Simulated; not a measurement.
# FeNi, PBE: a self-consistent calculation at fixed positions

Program: an electronic-structure code (development build), plane waves with its own PAW datasets. The cell is a known structure type with other elements put in, at an estimated volume. It was generated, and needn't be a real material.

## Input

Lengths are in Å, energies in eV and positions fractional. Keys for the starting density, mixing and convergence are left out.

```yaml
crystal:
  lattice:
    - [2.52782878, 0.0, 0.0]
    - [0.0, 2.52782878, 0.0]
    - [0.0, 0.0, 3.57488975]
  atoms:
    - { symbol: Fe, position: [0.0, 0.0, 0.0], spin: 2.26, spin_axis: [0.0, 0.0, 1.0] }
    - { symbol: Ni, position: [0.5, 0.5, 0.5], spin: 1.13, spin_axis: [0.86603, 0.0, -0.5] }
kpoints:
  mp_grid: { grid: [7, 7, 5], shift: [0.0, 0.0, 0.5] }
magnetization:
  noncollinear: true
  spin_orbit: false
scf:
  occupations: { method: fermi_dirac }
hamiltonian:
  pseudopotentials: { kind: paw }
  xc: pbe
basis:
  ecutwfc: 420
```

## Result

The moments were held by a constraint that the input above leaves out: spin_locking {"lock_directions": true}.

- Free energy: -10320.1837 eV per cell, -5160.0918 eV per atom (its zero depends on the PAW datasets)
- Energy extrapolated to zero smearing: -10320.1385 eV per cell
- Valence electrons: 34
- k-points at the start of the run: 30
- Spin: spinor wavefunctions
- Total spin moment of the cell: about (0.0, 0.0, 2.6) μB

Electrons near each atom are the smooth valence density's integral over a sphere (radii in Å: Fe 1.40, Ni 1.38). The spheres may overlap, only waves up to 11 Å⁻¹ are summed, and the values aren't ionic charges. The spin moments are the program's own, under a smooth weight round each atom that overlaps its neighbours', so an atom can show some of a neighbour's spin and they needn't add up to the total.

| Atom | Electrons | Spin moment (x, y, z), μB |
|---|---|---|
| Fe 1 | 15.88 | 0.00, 0.00, 2.52 |
| Ni 2 | 17.95 | 0.00, 0.00, 0.05 |

Long-wave Fourier components of the smooth valence density, as its integral over the cell times exp(-iG·r), in electrons:

| h k l | d, Å | Re | Im |
|---|---|---|---|
| 0 0 1 | 3.575 | -2.18 | 0.00 |
| 0 1 0 | 2.528 | -2.20 | 0.00 |
| 1 0 0 | 2.528 | -2.20 | 0.00 |
| 0 1 1 | 2.064 | 19.3 | 0.00 |
| 0 1 -1 | 2.064 | 19.3 | 0.00 |
| 1 0 1 | 2.064 | 19.3 | 0.00 |
| 1 0 -1 | 2.064 | 19.3 | 0.00 |
| 0 0 2 | 1.787 | 16.9 | 0.00 |
| 1 1 0 | 1.787 | 16.8 | 0.00 |
| 1 -1 0 | 1.787 | 16.8 | 0.00 |
| 1 1 1 | 1.599 | -1.93 | 0.00 |
| 1 1 -1 | 1.599 | -1.93 | 0.00 |
| 1 -1 1 | 1.599 | -1.93 | 0.00 |
| 1 -1 -1 | 1.599 | -1.93 | 0.00 |
